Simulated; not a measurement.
# La2N2, PBE: a self-consistent calculation at fixed positions

Program: an electronic-structure code (development build), plane waves with its own PAW datasets. The cell is strained, with displaced atoms. It was generated, and needn't be a real material.

## Input

Lengths are in Å, energies in eV and positions fractional. Keys for the starting density, mixing and convergence are left out.

```yaml
crystal:
  lattice:
    - [-2.426411, 5.237715, 2.732072]
    - [2.521944, 0.113522, 2.600562]
    - [2.623998, 2.711917, 0.011468]
  atoms:
    - { symbol: La, position: [0.027053, 0.019446, 0.929765] }
    - { symbol: La, position: [0.503296, 0.570755, 0.952208] }
    - { symbol: "N", position: [0.225092, 0.716672, 0.455955] }
    - { symbol: "N", position: [0.771227, 0.266194, 0.44044] }
kpoints:
  mp_grid: { grid: [3, 6, 6], shift: [0.5, 0.0, 0.5] }
magnetization:
  spin_polarized: false
scf:
  occupations: { method: methfessel_paxton, width: 0.0667 }
  lower_state_search: "off"
hamiltonian:
  pseudopotentials: { kind: paw }
  xc: pbe
basis:
  ecutwfc: 420
```

## Result

- Free energy: -13272.7393 eV per cell, -3318.1848 eV per atom (its zero depends on the PAW datasets)
- Energy extrapolated to zero smearing: -13272.7393 eV per cell
- Valence electrons: 32
- k-points at the start of the run: 54
- Spin: not polarised

Electrons near each atom are the smooth valence density's integral over a sphere (radii in Å: La 1.40, N 1.02). The spheres may overlap, only waves up to 11 Å⁻¹ are summed, and the values aren't ionic charges.

| Atom | Electrons |
|---|---|
| La 1 | 8.42 |
| La 2 | 8.32 |
| N 3 | 4.86 |
| N 4 | 4.72 |

Long-wave Fourier components of the smooth valence density, as its integral over the cell times exp(-iG·r), in electrons:

| h k l | d, Å | Re | Im |
|---|---|---|---|
| 1 0 0 | 5.993 | 1.31 | -1.18 |
| 1 0 1 | 3.197 | -0.65 | -0.26 |
| 0 1 1 | 3.126 | 0.61 | 2.28 |
| 0 1 0 | 3.098 | -0.74 | 1.29 |
| 1 1 1 | 3.071 | 1.88 | -2.78 |
| 0 0 1 | 3.056 | 1.00 | 0.74 |
| 2 0 0 | 2.996 | 1.10 | -1.72 |
| 1 -1 0 | 2.898 | 0.50 | 1.69 |
| 2 0 1 | 2.633 | 12.0 | 3.26 |
| 1 1 0 | 2.626 | 11.8 | -1.86 |
| 1 -1 -1 | 2.546 | 11.1 | -3.22 |
| 2 1 1 | 2.459 | -1.97 | -0.38 |
| 1 0 -1 | 2.411 | -1.30 | -0.34 |
| 2 -1 0 | 2.296 | -0.54 | -1.34 |

This state isn't known to be the ground state.
